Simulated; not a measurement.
# Cr4Sb2, a composed functional: a self-consistent calculation at fixed positions

Program: an electronic-structure code (development build), plane waves with its own PAW datasets. The cell is a known structure type with other elements put in, at an estimated volume. It was generated, and needn't be a real material.

## Input

Lengths are in Å, energies in eV and positions fractional. Keys for the starting density, mixing and convergence are left out.

```yaml
crystal:
  lattice:
    - [3.960434, 0.0, 0.0]
    - [0.0, 3.960434, 0.0]
    - [0.0, 0.0, 6.043014]
  atoms:
    - { symbol: Cr, position: [0.0, 0.0, 0.0], spin: 3.0 }
    - { symbol: Cr, position: [0.5, 0.5, 0.0], spin: 3.0 }
    - { symbol: Sb, position: [0.5, 0.0, 0.7] }
    - { symbol: Sb, position: [0.0, 0.5, 0.3] }
    - { symbol: Cr, position: [0.5, 0.0, 0.27], spin: 3.0 }
    - { symbol: Cr, position: [0.0, 0.5, 0.73], spin: 3.0 }
kpoints:
  mp_grid: { grid: [5, 5, 3], shift: [0.5, 0.5, 0.5] }
magnetization:
  spin_polarized: true
scf:
  occupations: { method: fermi_dirac }
hamiltonian:
  pseudopotentials: { kind: paw }
  xc: { exchange: pbe, correlation: vwn5 }
basis:
  ecutwfc: 420
```

## Result

- Free energy: -26696.7798 eV per cell, -4449.4633 eV per atom (its zero depends on the PAW datasets)
- Energy extrapolated to zero smearing: -26696.6943 eV per cell
- Valence electrons: 86
- k-points at the start of the run: 12
- Spin: collinear
- Total spin moment of the cell: about 0.7 μB

Electrons near each atom are the smooth valence density's integral over a sphere (radii in Å: Cr 1.40, Sb 1.40). The spheres may overlap, only waves up to 11 Å⁻¹ are summed, and the values aren't ionic charges. The spin moments are the program's own, from other spheres that don't overlap.

| Atom | Electrons | Spin moment, μB |
|---|---|---|
| Cr 1 | 13.76 | -1.71 |
| Cr 2 | 13.76 | -1.71 |
| Sb 3 | 13.49 | 0.01 |
| Sb 4 | 13.49 | 0.01 |
| Cr 5 | 13.58 | 2.01 |
| Cr 6 | 13.58 | 2.01 |

Long-wave Fourier components of the smooth valence density, as its integral over the cell times exp(-iG·r), in electrons:

| h k l | d, Å | Re | Im |
|---|---|---|---|
| 0 0 1 | 6.043 | 14.0 | 0.00 |
| 0 1 1 | 3.312 | 0.00 | -1.63 |
| 0 1 -1 | 3.312 | 0.00 | 1.63 |
| 1 0 1 | 3.312 | 0.00 | 1.63 |
| 1 0 -1 | 3.312 | 0.00 | -1.63 |
| 0 0 2 | 3.022 | -13.9 | 0.00 |
| 1 1 0 | 2.800 | -16.8 | 0.00 |
| 1 -1 0 | 2.800 | -16.8 | 0.00 |
| 1 1 1 | 2.541 | 23.5 | 0.00 |
| 1 1 -1 | 2.541 | 23.5 | 0.00 |
| 1 -1 1 | 2.541 | 23.5 | 0.00 |
| 1 -1 -1 | 2.541 | 23.5 | 0.00 |
| 0 1 2 | 2.402 | 0.00 | -4.70 |
| 0 1 -2 | 2.402 | 0.00 | 4.70 |

This state isn't known to be the ground state.
